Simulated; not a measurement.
# Cs4F8Li2Al2, PBE: a self-consistent calculation at fixed positions

Program: an electronic-structure code (development build), plane waves with its own PAW datasets. The cell is a known structure type with other elements put in, at an estimated volume. It was generated, and needn't be a real material.

## Input

Lengths are in Å, energies in eV and positions fractional. Keys for the starting density, mixing and convergence are left out.

```yaml
crystal:
  lattice:
    - [6.293836, 0.0, 0.0]
    - [3.146918, -6.302083, 0.0]
    - [0.0, 0.0, -8.407245]
  atoms:
    - { symbol: Cs, position: [0.3936, 0.2128, 0.0489] }
    - { symbol: Cs, position: [0.6064, 0.7872, 0.5489] }
    - { symbol: F, position: [0.3626, 0.2748, 0.4132] }
    - { symbol: F, position: [0.6374, 0.7252, 0.9132] }
    - { symbol: F, position: [0.1024, 0.323, 0.7118] }
    - { symbol: F, position: [0.8976, 0.677, 0.2118] }
    - { symbol: F, position: [0.5746, 0.323, 0.7118] }
    - { symbol: F, position: [0.4254, 0.677, 0.2118] }
    - { symbol: Li, position: [0.8011, 0.3978, 0.8191] }
    - { symbol: Li, position: [0.1989, 0.6022, 0.3191] }
    - { symbol: Cs, position: [0.9317, 0.1366, 0.4074] }
    - { symbol: Cs, position: [0.0683, 0.8634, 0.9074] }
    - { symbol: F, position: [0.1617, 0.6766, 0.5609] }
    - { symbol: F, position: [0.8383, 0.3234, 0.0609] }
    - { symbol: Al, position: [0.302, 0.396, 0.6059] }
    - { symbol: Al, position: [0.698, 0.604, 0.1059] }
kpoints:
  mp_grid: { grid: [3, 3, 2], shift: [0.0, 0.0, 0.5] }
magnetization:
  spin_polarized: false
scf:
  occupations: { method: fermi_dirac }
  lower_state_search: "off"
hamiltonian:
  pseudopotentials: { kind: paw }
  xc: pbe
basis:
  ecutwfc: 420
```

## Result

- Free energy: -30647.8583 eV per cell, -1915.4911 eV per atom (its zero depends on the PAW datasets)
- Energy extrapolated to zero smearing: -30647.8156 eV per cell
- Valence electrons: 104
- k-points at the start of the run: 4
- Spin: not polarised

Electrons near each atom are the smooth valence density's integral over a sphere (radii in Å: Cs 1.40, F 0.96, Li 1.40, Al 1.40). The spheres may overlap, only waves up to 11 Å⁻¹ are summed, and the values aren't ionic charges.

| Atom | Electrons |
|---|---|
| Cs 1 | 6.70 |
| Cs 2 | 6.70 |
| F 3 | 6.73 |
| F 4 | 6.73 |
| F 5 | 6.73 |
| F 6 | 6.73 |
| F 7 | 6.73 |
| F 8 | 6.73 |
| Li 9 | 3.14 |
| Li 10 | 3.14 |
| Cs 11 | 6.70 |
| Cs 12 | 6.70 |
| F 13 | 6.73 |
| F 14 | 6.73 |
| Al 15 | 3.83 |
| Al 16 | 3.83 |

Long-wave Fourier components of the smooth valence density, as its integral over the cell times exp(-iG·r), in electrons:

| h k l | d, Å | Re | Im |
|---|---|---|---|
| 0 1 0 | 6.302 | -15.1 | 0.00 |
| 1 0 0 | 5.631 | -0.95 | 0.00 |
| 1 1 0 | 5.631 | -0.95 | 0.00 |
| 0 1 1 | 5.043 | 7.05 | 2.60 |
| 0 1 -1 | 5.043 | -7.05 | 2.60 |
| 1 0 1 | 4.678 | -0.88 | 12.3 |
| 1 0 -1 | 4.678 | 0.88 | 12.3 |
| 1 1 1 | 4.678 | 0.88 | -12.3 |
| 1 1 -1 | 4.678 | -0.88 | -12.3 |
| 0 0 2 | 4.204 | 2.32 | -4.62 |
| 0 1 2 | 3.497 | 9.87 | 9.03 |
| 0 1 -2 | 3.497 | 9.87 | -9.03 |
| 1 2 0 | 3.494 | 3.70 | 0.00 |
| 1 -1 0 | 3.494 | 3.70 | 0.00 |

This state isn't known to be the ground state.
